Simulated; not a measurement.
# Zr4As3K, PBEsol: a self-consistent calculation at fixed positions

Program: an electronic-structure code (development build), plane waves with its own PAW datasets. The cell is a known structure type with other elements put in, at an estimated volume. It was generated, and needn't be a real material.

## Input

Lengths are in Å, energies in eV and positions fractional. Keys for the starting density, mixing and convergence are left out.

```yaml
crystal:
  lattice:
    - [2.153291, 3.729604, 0.0]
    - [-2.153291, 3.729604, 0.0]
    - [0.0, -2.486403, 11.528781]
  atoms:
    - { symbol: Zr, position: [0.08918, 0.08918, 0.26754] }
    - { symbol: Zr, position: [0.91082, 0.91082, 0.73246] }
    - { symbol: Zr, position: [0.30141, 0.30141, 0.90423] }
    - { symbol: Zr, position: [0.69859, 0.69859, 0.09577] }
    - { symbol: As, position: [0.22775, 0.22775, 0.68325] }
    - { symbol: As, position: [0.77225, 0.77225, 0.31675] }
    - { symbol: As, position: [0.0, 0.0, 0.0] }
    - { symbol: K, position: [0.5, 0.5, 0.5] }
kpoints:
  mp_grid: { grid: [5, 5, 2], shift: [0.0, 0.0, 0.5] }
magnetization:
  spin_polarized: false
scf:
  occupations: { method: fermi_dirac }
  lower_state_search: "off"
hamiltonian:
  pseudopotentials: { kind: paw }
  xc: pbesol
basis:
  ecutwfc: 420
```

## Result

- Free energy: -32473.4751 eV per cell, -4059.1844 eV per atom (its zero depends on the PAW datasets)
- Energy extrapolated to zero smearing: -32473.3362 eV per cell
- Valence electrons: 102
- k-points at the start of the run: 15
- Spin: not polarised

Electrons near each atom are the smooth valence density's integral over a sphere (radii in Å: Zr 1.40, As 1.40, K 1.40). The spheres may overlap, only waves up to 11 Å⁻¹ are summed, and the values aren't ionic charges.

| Atom | Electrons |
|---|---|
| Zr 1 | 10.24 |
| Zr 2 | 10.24 |
| Zr 3 | 10.20 |
| Zr 4 | 10.20 |
| As 5 | 14.56 |
| As 6 | 14.56 |
| As 7 | 14.43 |
| K 8 | 7.92 |

Long-wave Fourier components of the smooth valence density, as its integral over the cell times exp(-iG·r), in electrons:

| h k l | d, Å | Re | Im |
|---|---|---|---|
| 0 0 1 | 11.529 | 10.4 | 0.00 |
| 0 0 2 | 5.764 | -9.10 | 0.00 |
| 0 0 3 | 3.843 | 28.9 | 0.00 |
| 0 1 0 | 3.708 | 16.3 | 0.00 |
| 1 0 0 | 3.708 | 16.3 | 0.00 |
| 1 1 -1 | 3.708 | 16.3 | 0.00 |
| 0 1 -1 | 3.646 | -9.95 | 0.00 |
| 1 0 -1 | 3.646 | -9.95 | 0.00 |
| 1 1 0 | 3.646 | -9.95 | 0.00 |
| 0 1 1 | 3.425 | 30.6 | 0.00 |
| 1 0 1 | 3.425 | 30.6 | 0.00 |
| 1 1 -2 | 3.425 | 30.6 | 0.00 |
| 0 1 -2 | 3.283 | -6.36 | 0.00 |
| 1 0 -2 | 3.283 | -6.36 | 0.00 |

This state isn't known to be the ground state.
